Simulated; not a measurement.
# H2Cu4O5, PBE +U: a self-consistent calculation at fixed positions

Program: an electronic-structure code (development build), plane waves with its own PAW datasets. The cell is a known structure type with other elements put in, at an estimated volume. It was generated, and needn't be a real material.

## Input

Lengths are in Å, energies in eV and positions fractional. Keys for the starting density, mixing and convergence are left out.

```yaml
crystal:
  lattice:
    - [2.92597469, 0.0, 0.0]
    - [-1.46298784, 2.5339725, 0.0]
    - [0.0, 0.0, 11.86709401]
  atoms:
    - { symbol: H, position: [0.3333, 0.6667, 0.4697] }
    - { symbol: H, position: [0.6667, 0.3333, 0.5303] }
    - { symbol: Cu, position: [0.0, 0.0, 0.6987], spin: 1.0 }
    - { symbol: Cu, position: [0.0, 0.0, 0.3013], spin: -1.0 }
    - { symbol: Cu, position: [0.6667, 0.3333, 0.9001], spin: 1.0 }
    - { symbol: Cu, position: [0.3333, 0.6667, 0.0999], spin: -1.0 }
    - { symbol: O, position: [0.6667, 0.3333, 0.1998] }
    - { symbol: O, position: [0.3333, 0.6667, 0.8002] }
    - { symbol: O, position: [0.3333, 0.6667, 0.3896] }
    - { symbol: O, position: [0.6667, 0.3333, 0.6104] }
    - { symbol: O, position: [0.0, 0.0, 0.0] }
kpoints:
  mp_grid: { grid: [7, 7, 2], shift: [0.0, 0.0, 0.5] }
magnetization:
  spin_polarized: true
scf:
  occupations: { method: fermi_dirac }
hamiltonian:
  pseudopotentials: { kind: paw }
  xc: pbe
  hubbard:
    projectors: all-electron-ortho-atomic
    sites: [{ species: Cu, l: d, u_eff: 4.13 }]
basis:
  ecutwfc: 420
```

## Result

- Free energy: -29358.5671 eV per cell, -2668.9606 eV per atom (its zero depends on the PAW datasets)
- Energy extrapolated to zero smearing: -29358.4900 eV per cell
- Valence electrons: 108
- k-points at the start of the run: 28
- Spin: collinear
- Total spin moment of the cell: about 0.0 μB

Electrons near each atom are the smooth valence density's integral over a sphere (radii in Å: H 0.66, Cu 1.40, O 0.95). The spheres may overlap, only waves up to 11 Å⁻¹ are summed, and the values aren't ionic charges. The spin moments are the program's own, from other spheres that don't overlap.

| Atom | Electrons | Spin moment, μB |
|---|---|---|
| H 1 | 1.10 | 0.00 |
| H 2 | 1.10 | 0.00 |
| Cu 3 | 19.15 | 0.53 |
| Cu 4 | 19.15 | -0.53 |
| Cu 5 | 19.00 | 0.34 |
| Cu 6 | 19.00 | -0.34 |
| O 7 | 5.65 | -0.34 |
| O 8 | 5.65 | 0.34 |
| O 9 | 5.89 | -0.06 |
| O 10 | 5.89 | 0.06 |
| O 11 | 5.64 | 0.00 |

Long-wave Fourier components of the smooth valence density, as its integral over the cell times exp(-iG·r), in electrons:

| h k l | d, Å | Re | Im |
|---|---|---|---|
| 0 0 1 | 11.867 | 17.0 | 0.00 |
| 0 0 2 | 5.934 | -17.0 | 0.00 |
| 0 0 3 | 3.956 | 17.3 | 0.00 |
| 0 0 4 | 2.967 | -15.9 | 0.00 |
| 1 0 0 | 2.534 | 8.98 | 0.00 |
| 0 1 0 | 2.534 | 8.98 | 0.00 |
| 1 -1 0 | 2.534 | 8.95 | 0.00 |
| 1 0 1 | 2.478 | -24.5 | 0.00 |
| 1 0 -1 | 2.478 | -1.47 | 0.00 |
| 0 1 1 | 2.478 | -1.47 | 0.00 |
| 0 1 -1 | 2.478 | -24.5 | 0.00 |
| 1 -1 1 | 2.478 | -1.49 | 0.00 |
| 1 -1 -1 | 2.478 | -24.5 | 0.00 |
| 0 0 5 | 2.373 | -33.7 | 0.00 |

This state isn't known to be the ground state.
